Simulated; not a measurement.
# HgO2, PBEsol: a self-consistent calculation at fixed positions

Program: an electronic-structure code (development build), plane waves with its own PAW datasets. The cell is a known structure type with other elements put in, then strained and with its atoms displaced. It was generated, and needn't be a real material.

## Input

Lengths are in Å, energies in eV and positions fractional. Keys for the starting density, mixing and convergence are left out.

```yaml
crystal:
  lattice:
    - [-0.041068, 2.552126, 2.671396]
    - [2.638354, -0.046507, 2.676835]
    - [2.647291, 2.566502, -0.055444]
  atoms:
    - { symbol: Hg, position: [0.041465, 0.986234, 0.984722] }
    - { symbol: O, position: [0.229386, 0.210653, 0.276075] }
    - { symbol: O, position: [0.749789, 0.781951, 0.737371] }
kpoints:
  mp_grid: { grid: [6, 6, 6], shift: [0.0, 0.5, 0.0] }
magnetization:
  spin_polarized: false
scf:
  occupations: { method: fermi_dirac, width: 0.1347 }
  lower_state_search: "off"
hamiltonian:
  pseudopotentials: { kind: paw }
  xc: pbesol
basis:
  ecutwfc: 420
```

## Result

- Free energy: -14783.3064 eV per cell, -4927.7688 eV per atom (its zero depends on the PAW datasets)
- Energy extrapolated to zero smearing: -14783.1938 eV per cell
- Valence electrons: 32
- k-points at the start of the run: 108
- Spin: not polarised

Electrons near each atom are the smooth valence density's integral over a sphere (radii in Å: Hg 1.40, O 0.95). The spheres may overlap, only waves up to 11 Å⁻¹ are summed, and the values aren't ionic charges.

| Atom | Electrons |
|---|---|
| Hg 1 | 18.62 |
| O 2 | 5.46 |
| O 3 | 5.44 |

Long-wave Fourier components of the smooth valence density, as its integral over the cell times exp(-iG·r), in electrons:

| h k l | d, Å | Re | Im |
|---|---|---|---|
| 0 0 1 | 3.087 | 11.5 | 1.24 |
| 0 1 0 | 3.075 | 14.5 | 1.13 |
| 1 0 0 | 3.065 | 12.7 | -3.17 |
| 1 1 1 | 3.003 | 10.9 | -1.02 |
| 1 1 0 | 2.701 | 3.38 | -2.64 |
| 0 1 1 | 2.663 | 3.00 | 2.17 |
| 1 0 1 | 2.582 | 2.87 | -1.95 |
| 1 0 -1 | 1.914 | 12.2 | -1.98 |
| 0 1 -1 | 1.888 | 12.1 | 0.27 |
| 1 2 1 | 1.879 | 11.9 | 0.41 |
| 1 -1 0 | 1.865 | 11.6 | -2.14 |
| 2 1 1 | 1.845 | 11.5 | -1.73 |
| 1 1 2 | 1.842 | 12.1 | 0.15 |
| 1 1 -1 | 1.637 | 6.80 | -1.22 |

This state isn't known to be the ground state.
